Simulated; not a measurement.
# HCl, a composed functional: a self-consistent calculation at fixed positions

Program: an electronic-structure code (development build), plane waves with its own PAW datasets. The cell is a known structure type with other elements put in, then strained and with its atoms displaced. It was generated, and needn't be a real material.

## Input

Lengths are in Å, energies in eV and positions fractional. Keys for the starting density, mixing and convergence are left out.

```yaml
crystal:
  lattice:
    - [0.006841, 2.763877, 2.778261]
    - [2.776131, -0.014857, 2.799959]
    - [2.768589, 2.778032, -0.007315]
  atoms:
    - { symbol: H, position: [0.036344, 0.8653, 0.985619] }
    - { symbol: Cl, position: [0.509416, 0.530595, 0.511575] }
kpoints:
  mp_grid: { grid: [6, 6, 6], shift: [0.5, 0.5, 0.5] }
magnetization:
  spin_polarized: false
scf:
  occupations: { method: fermi_dirac }
  lower_state_search: "off"
hamiltonian:
  pseudopotentials: { kind: paw }
  xc:
    exchange: { pbe: { weight: 1.0, kappa: 1.132, mu: 0.1723 } }
    correlation: pbesol
basis:
  ecutwfc: 420
```

## Result

- Free energy: -1087.6073 eV per cell, -543.8036 eV per atom (its zero depends on the PAW datasets)
- Energy extrapolated to zero smearing: -1087.6070 eV per cell
- Valence electrons: 8
- k-points at the start of the run: 108
- Spin: not polarised

Electrons near each atom are the smooth valence density's integral over a sphere (radii in Å: H 0.66, Cl 1.28). The spheres may overlap, only waves up to 11 Å⁻¹ are summed, and the values aren't ionic charges.

| Atom | Electrons |
|---|---|
| H 1 | 0.32 |
| Cl 2 | 5.95 |

Long-wave Fourier components of the smooth valence density, as its integral over the cell times exp(-iG·r), in electrons:

| h k l | d, Å | Re | Im |
|---|---|---|---|
| 0 1 0 | 3.227 | -3.41 | 1.13 |
| 0 0 1 | 3.215 | -3.31 | 0.34 |
| 1 1 1 | 3.204 | -3.20 | 1.55 |
| 1 0 0 | 3.194 | -3.30 | 0.10 |
| 1 1 0 | 2.793 | 3.26 | -0.51 |
| 1 0 1 | 2.778 | 3.34 | -0.45 |
| 0 1 1 | 2.769 | 3.15 | -0.46 |
| 0 1 -1 | 1.980 | 1.42 | 0.02 |
| 1 2 1 | 1.971 | 1.08 | -0.41 |
| 1 -1 0 | 1.961 | 1.33 | -0.04 |
| 1 0 -1 | 1.961 | 1.50 | -0.07 |
| 1 1 2 | 1.961 | 1.30 | -0.31 |
| 2 1 1 | 1.959 | 1.33 | -0.34 |
| 1 2 0 | 1.689 | -0.57 | 0.42 |

This state isn't known to be the ground state.
